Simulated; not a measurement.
# La3Ga3Au3, a composed functional: a self-consistent calculation at fixed positions

Program: an electronic-structure code (development build), plane waves with its own PAW datasets. The cell is a known structure type with other elements put in, at an estimated volume. It was generated, and needn't be a real material.

## Input

Lengths are in Å, energies in eV and positions fractional. Keys for the starting density, mixing and convergence are left out.

```yaml
crystal:
  lattice:
    - [3.833768, 6.64028, 0.0]
    - [-3.833768, 6.64028, 0.0]
    - [0.0, 0.0, 3.892627]
  atoms:
    - { symbol: La, position: [0.585, 0.415, 0.5] }
    - { symbol: La, position: [0.415, 0.0, 0.5] }
    - { symbol: La, position: [0.0, 0.585, 0.5] }
    - { symbol: Ga, position: [0.245, 0.755, 0.0] }
    - { symbol: Ga, position: [0.755, 0.0, 0.0] }
    - { symbol: Ga, position: [0.0, 0.245, 0.0] }
    - { symbol: Au, position: [0.0, 0.0, 0.5] }
    - { symbol: Au, position: [0.3333, 0.3334, 0.0] }
    - { symbol: Au, position: [0.6667, 0.6666, 0.0] }
kpoints:
  mp_grid: { grid: [2, 2, 3], shift: [0, 0, 0] }
magnetization:
  spin_polarized: false
scf:
  occupations: { method: gaussian, width: 0.09 }
hamiltonian:
  pseudopotentials: { kind: paw }
  xc:
    exchange: pbe
    correlation: pbe
    exx: { coeff: 0.47, omega: 0.299 }
basis:
  ecutwfc: 420
```

## Result

The hybrid ran on the mesh above. Its free energy and density were then corrected to a 3×3×5 mesh, by adding the change that a PBE run showed between the two meshes.

- Free energy: -69599.0693 eV per cell, -7733.2299 eV per atom (its zero depends on the PAW datasets)
- Valence electrons: 129
- k-points at the start of the run: 6
- Spin: not polarised

Electrons near each atom are the smooth valence density's integral over a sphere (radii in Å: La 1.40, Ga 1.40, Au 1.40). The spheres may overlap, only waves up to 11 Å⁻¹ are summed, and the values aren't ionic charges.

| Atom | Electrons |
|---|---|
| La 1 | 8.20 |
| La 2 | 8.20 |
| La 3 | 8.20 |
| Ga 4 | 11.92 |
| Ga 5 | 11.91 |
| Ga 6 | 11.92 |
| Au 7 | 18.09 |
| Au 8 | 18.09 |
| Au 9 | 18.09 |

Long-wave Fourier components of the smooth valence density, as the integral over the cell of the density times exp(-iG·r), in electrons:

| h k l | d, Å | Re | Im |
|---|---|---|---|
| 0 1 0 | 6.640 | 6.38 | 0.00 |
| 1 1 0 | 6.640 | 6.40 | 0.00 |
| 1 0 0 | 6.640 | 6.40 | 0.00 |
| 0 0 1 | 3.893 | 27.8 | 0.00 |
| 1 2 0 | 3.834 | 25.6 | 9.19 |
| 1 -1 0 | 3.834 | 25.6 | 9.19 |
| 2 1 0 | 3.834 | 25.6 | -9.19 |
| 0 1 1 | 3.358 | -12.2 | 0.00 |
| 0 1 -1 | 3.358 | -12.2 | 0.00 |
| 1 0 1 | 3.358 | -12.2 | 0.00 |
| 1 0 -1 | 3.358 | -12.2 | 0.00 |
| 1 1 1 | 3.358 | -12.2 | 0.00 |
| 1 1 -1 | 3.358 | -12.2 | 0.00 |
| 0 2 0 | 3.320 | -0.52 | 0.00 |

This state isn't known to be the ground state.
